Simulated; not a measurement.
# Cu2O12Ni2Ba4, PBE +U: a self-consistent calculation at fixed positions

Program: an electronic-structure code (development build), plane waves with its own PAW datasets. The cell is a known structure type with other elements put in, at an estimated volume. It was generated, and needn't be a real material.

## Input

Lengths are in Å, energies in eV and positions fractional. Keys for the starting density, mixing and convergence are left out.

```yaml
crystal:
  lattice:
    - [0.0, 10.66992885, 0.0]
    - [5.33496442, 0.0, 0.0]
    - [2.66748221, 2.66748221, -4.12392518]
  atoms:
    - { symbol: Cu, position: [0.0, 0.0, 0.0], spin: 1.0 }
    - { symbol: Cu, position: [0.5, 0.0, 0.0], spin: -1.0 }
    - { symbol: O, position: [0.122, 0.263, 0.0] }
    - { symbol: O, position: [0.622, 0.263, 0.0] }
    - { symbol: O, position: [0.1315, 0.756, 0.0] }
    - { symbol: O, position: [0.6315, 0.756, 0.0] }
    - { symbol: O, position: [0.378, 0.737, 0.0] }
    - { symbol: O, position: [0.878, 0.737, 0.0] }
    - { symbol: O, position: [0.3685, 0.244, 0.0] }
    - { symbol: O, position: [0.8685, 0.244, 0.0] }
    - { symbol: Ni, position: [0.25, 0.5, 0.0], spin: 2.0 }
    - { symbol: Ni, position: [0.75, 0.5, 0.0], spin: -2.0 }
    - { symbol: O, position: [0.1405, 0.281, 0.438] }
    - { symbol: O, position: [0.6405, 0.281, 0.438] }
    - { symbol: O, position: [0.3595, 0.719, 0.562] }
    - { symbol: O, position: [0.8595, 0.719, 0.562] }
    - { symbol: Ba, position: [0.375, 0.25, 0.5] }
    - { symbol: Ba, position: [0.875, 0.25, 0.5] }
    - { symbol: Ba, position: [0.125, 0.75, 0.5] }
    - { symbol: Ba, position: [0.625, 0.75, 0.5] }
kpoints:
  mp_grid: { grid: [2, 4, 5], shift: [0.5, 0.0, 0.5] }
magnetization:
  spin_polarized: true
scf:
  occupations: { method: fermi_dirac, width: 0.0135 }
hamiltonian:
  pseudopotentials: { kind: paw }
  xc: pbe
  hubbard:
    projectors: all-electron-ortho-atomic
    sites:
      - { species: Cu, l: d, u_eff: 5.93 }
      - { species: Ni, l: d, u_eff: 2.54 }
basis:
  ecutwfc: 420
```

## Result

- Free energy: -55527.2155 eV per cell, -2776.3608 eV per atom (its zero depends on the PAW datasets)
- Energy extrapolated to zero smearing: -55527.2100 eV per cell
- Valence electrons: 186
- k-points at the start of the run: 20
- Spin: collinear
- Total spin moment of the cell: about -4.0 μB

Electrons near each atom are the smooth valence density's integral over a sphere (radii in Å: Cu 1.40, O 0.95, Ni 1.38, Ba 1.40). The spheres may overlap, only waves up to 11 Å⁻¹ are summed, and the values aren't ionic charges. The spin moments are the program's own, from other spheres that don't overlap.

| Atom | Electrons | Spin moment, μB |
|---|---|---|
| Cu 1 | 19.29 | 0.44 |
| Cu 2 | 19.30 | -0.48 |
| O 3 | 5.62 | -0.25 |
| O 4 | 5.62 | -0.25 |
| O 5 | 5.62 | -0.25 |
| O 6 | 5.62 | -0.25 |
| O 7 | 5.62 | -0.25 |
| O 8 | 5.62 | -0.25 |
| O 9 | 5.62 | -0.25 |
| O 10 | 5.62 | -0.25 |
| Ni 11 | 19.43 | -0.05 |
| Ni 12 | 19.43 | -0.05 |
| O 13 | 5.61 | -0.32 |
| O 14 | 5.61 | -0.32 |
| O 15 | 5.61 | -0.32 |
| O 16 | 5.61 | -0.32 |
| Ba 17 | 7.44 | -0.03 |
| Ba 18 | 7.44 | -0.02 |
| Ba 19 | 7.44 | -0.02 |
| Ba 20 | 7.44 | -0.03 |

Long-wave Fourier components of the smooth valence density, as its integral over the cell times exp(-iG·r), in electrons:

| h k l | d, Å | Re | Im |
|---|---|---|---|
| 2 0 0 | 4.479 | -2.91 | 0.00 |
| 2 0 1 | 4.479 | -2.91 | 0.00 |
| 0 1 0 | 4.479 | -2.91 | 0.00 |
| 0 1 1 | 4.479 | -2.91 | 0.00 |
| 0 0 1 | 4.124 | 62.7 | 0.00 |
| 2 1 1 | 3.772 | 60.8 | 0.00 |
| 2 -1 0 | 3.772 | 60.8 | 0.00 |
| 1 0 -1 | 3.152 | -0.02 | 0.00 |
| 3 0 0 | 2.986 | -0.02 | 0.00 |
| 3 1 1 | 2.913 | -0.02 | 0.00 |
| 2 1 0 | 2.784 | 49.6 | 0.00 |
| 2 -1 -1 | 2.784 | 49.6 | 0.00 |
| 2 1 2 | 2.784 | 49.6 | 0.00 |
| 2 -1 1 | 2.784 | 49.6 | 0.00 |

This state isn't known to be the ground state.
